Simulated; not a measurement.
# Mn2Hg2, PBE +U: a self-consistent calculation at fixed positions

Program: an electronic-structure code (development build), plane waves with its own PAW datasets. The cell matches entry 1522376 of the Crystallography Open Database, at 1.048 times its volume per atom.

## Input

Lengths are in Å, energies in eV and positions fractional. Keys for the starting density, mixing and convergence are left out.

```yaml
crystal:
  lattice:
    - [3.36710499, 0.0, 0.0]
    - [0.0, 6.73420998, 0.0]
    - [0.0, 0.0, 3.36710499]
  atoms:
    - { symbol: Mn, position: [0.5, 0.25, 0.5], spin: 0.09, spin_axis: [0.0, 0.0, 1.0] }
    - { symbol: Mn, position: [0.5, 0.75, 0.5], spin: 0.09, spin_axis: [0.0, 0.0, 1.0] }
    - { symbol: Hg, position: [0.0, 0.0, 0.0] }
    - { symbol: Hg, position: [0.0, 0.5, 0.0] }
kpoints:
  mp_grid: { grid: [5, 3, 5], shift: [0.0, 0.5, 0.0] }
magnetization:
  noncollinear: true
  spin_orbit: false
scf:
  occupations: { method: fermi_dirac }
hamiltonian:
  pseudopotentials: { kind: paw }
  xc: pbe
  hubbard:
    projectors: all-electron-ortho-atomic
    sites: [{ species: Mn, l: d, u_eff: 3.56 }]
basis:
  ecutwfc: 420
```

## Result

- Free energy: -35421.2264 eV per cell, -8855.3066 eV per atom (its zero depends on the PAW datasets)
- Valence electrons: 70
- Spin: spinor wavefunctions
- Total spin moment of the cell: about (0.0, 0.0, 0.0) μB

Electrons near each atom are the smooth valence density's integral over a sphere (radii in Å: Mn 1.40, Hg 1.40). The spheres may overlap, only waves up to 11 Å⁻¹ are summed, and the values aren't ionic charges. The spin moments are the program's own, under a smooth weight round each atom that overlaps its neighbours', so an atom can show some of a neighbour's spin and they needn't add up to the total.

| Atom | Electrons | Spin moment (x, y, z), μB |
|---|---|---|
| Mn 1 | 13.89 | 0.00, 0.00, -4.09 |
| Mn 2 | 13.89 | 0.00, 0.00, 4.09 |
| Hg 3 | 18.71 | 0.00, 0.00, 0.00 |
| Hg 4 | 18.71 | 0.00, 0.00, 0.00 |

Eigenvalues of the Hubbard occupation matrices (spin and orbital together):

- Mn 1 3d: 0.03 0.06 0.11 0.13 0.13 0.99 0.99 0.99 0.99 1.00
- Mn 2 3d: 0.03 0.06 0.11 0.13 0.13 0.99 0.99 0.99 0.99 1.00

Long-wave Fourier components of the smooth valence density, as its integral over the cell times exp(-iG·r), in electrons:

| h k l | d, Å | Re | Im |
|---|---|---|---|
| 0 0 1 | 3.367 | 5.37 | 0.00 |
| 0 2 0 | 3.367 | 5.40 | 0.00 |
| 1 0 0 | 3.367 | 5.37 | 0.00 |
| 0 2 1 | 2.381 | 37.2 | 0.00 |
| 0 2 -1 | 2.381 | 37.2 | 0.00 |
| 1 0 1 | 2.381 | 37.2 | 0.00 |
| 1 0 -1 | 2.381 | 37.2 | 0.00 |
| 1 2 0 | 2.381 | 37.2 | 0.00 |
| 1 -2 0 | 2.381 | 37.2 | 0.00 |
| 1 2 1 | 1.944 | 0.03 | 0.00 |
| 1 2 -1 | 1.944 | 0.03 | 0.00 |
| 1 -2 1 | 1.944 | 0.03 | 0.00 |
| 1 -2 -1 | 1.944 | 0.03 | 0.00 |
| 0 0 2 | 1.684 | 23.7 | 0.00 |

A later search on this cell and these settings reached a lower state, so the state above isn't the ground state.
